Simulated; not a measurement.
# Rh4Sn4, r2SCANh: a self-consistent calculation at fixed positions

Program: an electronic-structure code (development build), plane waves with its own PAW datasets. The cell is strained, with displaced atoms. It was generated, and needn't be a real material.

## Input

Lengths are in Å, energies in eV and positions fractional. Keys for the starting density, mixing and convergence are left out.

```yaml
crystal:
  lattice:
    - [5.071553, -0.009105, -0.059992]
    - [-0.009105, 5.072762, 0.008074]
    - [-0.059992, 0.008074, 5.043547]
  atoms:
    - { symbol: Rh, position: [0.116568, 0.123099, 0.104707] }
    - { symbol: Rh, position: [0.43567, 0.910995, 0.614044] }
    - { symbol: Rh, position: [0.609909, 0.401564, 0.884012] }
    - { symbol: Rh, position: [0.901214, 0.595429, 0.402742] }
    - { symbol: Sn, position: [0.385895, 0.424023, 0.402014] }
    - { symbol: Sn, position: [0.105303, 0.631434, 0.889266] }
    - { symbol: Sn, position: [0.86726, 0.114018, 0.580738] }
    - { symbol: Sn, position: [0.594476, 0.885931, 0.076259] }
kpoints:
  mp_grid: { grid: [2, 2, 2], shift: [0, 0, 0] }
magnetization:
  spin_polarized: false
scf:
  occupations: { method: fermi_dirac }
hamiltonian:
  pseudopotentials: { kind: paw }
  xc: r2scanh
basis:
  ecutwfc: 500
```

## Result

The hybrid ran on the mesh above. Its free energy and density were then corrected to a 4×4×4 mesh, by adding the change that an r2SCAN run showed between the two meshes.

- Free energy: -49815.6638 eV per cell, -6226.9580 eV per atom (its zero depends on the PAW datasets)
- Valence electrons: 124
- k-points at the start of the run: 8
- Spin: not polarised

Electrons near each atom are the smooth valence density's integral over a sphere (radii in Å: Rh 1.40, Sn 1.40). The spheres may overlap, only waves up to 11 Å⁻¹ are summed, and the values aren't ionic charges.

| Atom | Electrons |
|---|---|
| Rh 1 | 16.44 |
| Rh 2 | 16.66 |
| Rh 3 | 16.53 |
| Rh 4 | 16.54 |
| Sn 5 | 12.56 |
| Sn 6 | 12.50 |
| Sn 7 | 12.61 |
| Sn 8 | 12.58 |

Long-wave Fourier components of the smooth valence density, as the integral over the cell of the density times exp(-iG·r), in electrons:

| h k l | d, Å | Re | Im |
|---|---|---|---|
| 0 1 0 | 5.073 | -1.77 | 0.43 |
| 1 0 0 | 5.071 | -3.30 | 2.58 |
| 0 0 1 | 5.043 | -0.92 | 2.98 |
| 1 0 -1 | 3.619 | 3.37 | 6.03 |
| 1 -1 0 | 3.592 | -3.29 | -1.97 |
| 0 1 1 | 3.582 | 0.06 | -1.61 |
| 1 1 0 | 3.580 | -3.62 | -5.55 |
| 0 1 -1 | 3.571 | 3.84 | -4.64 |
| 1 0 1 | 3.534 | -4.24 | -13.3 |
| 1 -1 -1 | 2.953 | 5.07 | 14.9 |
| 1 1 -1 | 2.939 | 6.87 | -17.9 |
| 1 -1 1 | 2.900 | 8.72 | -20.8 |
| 1 1 1 | 2.899 | 2.65 | 10.1 |
| 0 2 0 | 2.536 | 15.9 | -2.02 |

This state isn't known to be the ground state.
